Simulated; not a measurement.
# Si6Y10, r2SCAN: a self-consistent calculation at fixed positions

Program: an electronic-structure code (development build), plane waves with its own PAW datasets. The cell is a known structure type with other elements put in, then strained and with its atoms displaced. It was generated, and needn't be a real material.

## Input

Lengths are in Å, energies in eV and positions fractional. Keys for the starting density, mixing and convergence are left out.

```yaml
crystal:
  lattice:
    - [0.00742, 7.704786, -0.026046]
    - [7.634429, 0.00742, -0.010519]
    - [3.830227, 3.879137, -6.76282]
  atoms:
    - { symbol: Si, position: [0.251924, 0.251944, 0.496385] }
    - { symbol: Si, position: [0.75019, 0.751789, 0.49494] }
    - { symbol: Si, position: [0.889985, 0.380796, 0.007444] }
    - { symbol: Si, position: [0.392095, 0.116706, 0.995186] }
    - { symbol: Si, position: [0.103466, 0.610149, 0.003418] }
    - { symbol: Si, position: [0.608635, 0.884694, 0.008343] }
    - { symbol: "Y", position: [0.996396, 0.995994, 0.994975] }
    - { symbol: "Y", position: [0.506242, 0.498435, 0.9952] }
    - { symbol: "Y", position: [0.819489, 0.317407, 0.712598] }
    - { symbol: "Y", position: [0.319447, 0.467399, 0.705619] }
    - { symbol: "Y", position: [0.472238, 0.964254, 0.710374] }
    - { symbol: "Y", position: [0.965649, 0.81967, 0.712473] }
    - { symbol: "Y", position: [0.674016, 0.534424, 0.295913] }
    - { symbol: "Y", position: [0.177403, 0.67171, 0.295198] }
    - { symbol: "Y", position: [0.022731, 0.171701, 0.297067] }
    - { symbol: "Y", position: [0.52741, 0.033641, 0.294146] }
kpoints:
  mp_grid: { grid: [3, 3, 3], shift: [0.5, 0.0, 0.0] }
magnetization:
  spin_polarized: false
scf:
  occupations: { method: fermi_dirac }
  lower_state_search: "off"
hamiltonian:
  pseudopotentials: { kind: paw }
  xc: r2scan
basis:
  ecutwfc: 500
```

## Result

- Free energy: -42443.0893 eV per cell, -2652.6931 eV per atom (its zero depends on the PAW datasets)
- Energy extrapolated to zero smearing: -42442.8326 eV per cell
- Valence electrons: 134
- k-points at the start of the run: 14
- Spin: not polarised

Electrons near each atom are the smooth valence density's integral over a sphere (radii in Å: Si 1.40, Y 1.40). The spheres may overlap, only waves up to 11 Å⁻¹ are summed, and the values aren't ionic charges.

| Atom | Electrons |
|---|---|
| Si 1 | 3.21 |
| Si 2 | 3.21 |
| Si 3 | 3.44 |
| Si 4 | 3.41 |
| Si 5 | 3.43 |
| Si 6 | 3.44 |
| Y 7 | 8.89 |
| Y 8 | 8.88 |
| Y 9 | 8.86 |
| Y 10 | 8.85 |
| Y 11 | 8.84 |
| Y 12 | 8.86 |
| Y 13 | 8.86 |
| Y 14 | 8.84 |
| Y 15 | 8.84 |
| Y 16 | 8.85 |

Long-wave Fourier components of the smooth valence density, as the integral over the cell of the density times exp(-iG·r), in electrons:

| h k l | d, Å | Re | Im |
|---|---|---|---|
| 0 0 1 | 6.744 | 5.33 | 0.45 |
| 1 0 1 | 6.710 | 0.22 | 0.99 |
| 1 0 0 | 6.671 | -0.20 | 1.25 |
| 0 1 1 | 6.652 | 0.33 | 0.31 |
| 0 1 0 | 6.636 | 0.06 | 0.15 |
| 1 1 1 | 5.428 | 2.26 | 0.21 |
| 1 -1 0 | 5.418 | 2.63 | 0.51 |
| 1 1 2 | 4.243 | 8.17 | 0.95 |
| 1 -1 1 | 4.230 | 7.59 | -0.61 |
| 1 -1 -1 | 4.218 | 7.64 | -1.08 |
| 1 1 0 | 4.215 | 8.02 | 0.83 |
| 1 0 2 | 3.895 | -0.18 | 0.24 |
| 0 1 2 | 3.879 | -0.15 | 0.22 |
| 1 0 -1 | 3.872 | 0.26 | 0.59 |

This state isn't known to be the ground state.
